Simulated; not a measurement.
# Fe4Si4, PBE: a self-consistent calculation at fixed positions

Program: an electronic-structure code (development build), plane waves with its own PAW datasets. The cell is a known structure type with other elements put in, then strained and with its atoms displaced. It was generated, and needn't be a real material.

## Input

Lengths are in Å, energies in eV and positions fractional. Keys for the starting density, mixing and convergence are left out.

```yaml
crystal:
  lattice:
    - [6.645926, -0.216909, -0.00215]
    - [-0.11623, 3.315178, -0.01747]
    - [-0.001586, -0.024055, 4.84789]
  atoms:
    - { symbol: Fe, position: [0.182332, 0.233724, 0.08842] }
    - { symbol: Fe, position: [0.328619, 0.672519, 0.548306] }
    - { symbol: Fe, position: [0.688294, 0.241703, 0.350961] }
    - { symbol: Fe, position: [0.784064, 0.788865, 0.861939] }
    - { symbol: Si, position: [0.047306, 0.230351, 0.629582] }
    - { symbol: Si, position: [0.443026, 0.767201, 0.132876] }
    - { symbol: Si, position: [0.548371, 0.215239, 0.872675] }
    - { symbol: Si, position: [0.944006, 0.742826, 0.376615] }
kpoints:
  mp_grid: { grid: [3, 5, 4], shift: [0.5, 0.0, 0.5] }
magnetization:
  spin_polarized: true
  magnetic_field: -4.33
scf:
  occupations: { method: gaussian, width: 0.0236 }
hamiltonian:
  pseudopotentials: { kind: paw }
  xc: pbe
basis:
  ecutwfc: 420
```

## Result

- Free energy: -20462.7842 eV per cell, -2557.8480 eV per atom (its zero depends on the PAW datasets)
- Energy extrapolated to zero smearing: -20462.7836 eV per cell
- Valence electrons: 80
- k-points at the start of the run: 30
- Spin: collinear
- Total spin moment of the cell: about -0.1 μB

Electrons near each atom are the smooth valence density's integral over a sphere (radii in Å: Fe 1.40, Si 1.40). The spheres may overlap, only waves up to 11 Å⁻¹ are summed, and the values aren't ionic charges. The spin moments are the program's own, from other spheres that don't overlap.

| Atom | Electrons | Spin moment, μB |
|---|---|---|
| Fe 1 | 15.68 | 1.96 |
| Fe 2 | 15.75 | -1.71 |
| Fe 3 | 15.78 | -1.81 |
| Fe 4 | 15.84 | 1.55 |
| Si 5 | 3.97 | -0.02 |
| Si 6 | 4.24 | 0.01 |
| Si 7 | 4.14 | 0.00 |
| Si 8 | 4.00 | -0.01 |

Long-wave Fourier components of the smooth valence density, as its integral over the cell times exp(-iG·r), in electrons:

| h k l | d, Å | Re | Im |
|---|---|---|---|
| 1 0 0 | 6.634 | -3.37 | 1.66 |
| 0 0 1 | 4.848 | -0.77 | -3.78 |
| 1 0 -1 | 3.916 | 13.0 | 0.29 |
| 1 0 1 | 3.912 | 7.19 | 3.36 |
| 2 0 0 | 3.317 | -29.8 | -2.18 |
| 0 1 0 | 3.309 | -0.25 | -1.63 |
| 1 -1 0 | 3.045 | 4.87 | 9.89 |
| 1 1 0 | 2.885 | 1.40 | 4.01 |
| 0 1 -1 | 2.746 | 30.3 | -4.80 |
| 2 0 -1 | 2.739 | 12.7 | -8.97 |
| 2 0 1 | 2.736 | -17.2 | -7.44 |
| 0 1 1 | 2.720 | -15.6 | -5.50 |
| 1 -1 1 | 2.589 | 21.8 | 5.82 |
| 1 -1 -1 | 2.568 | 29.4 | -12.2 |

This state isn't known to be the ground state.
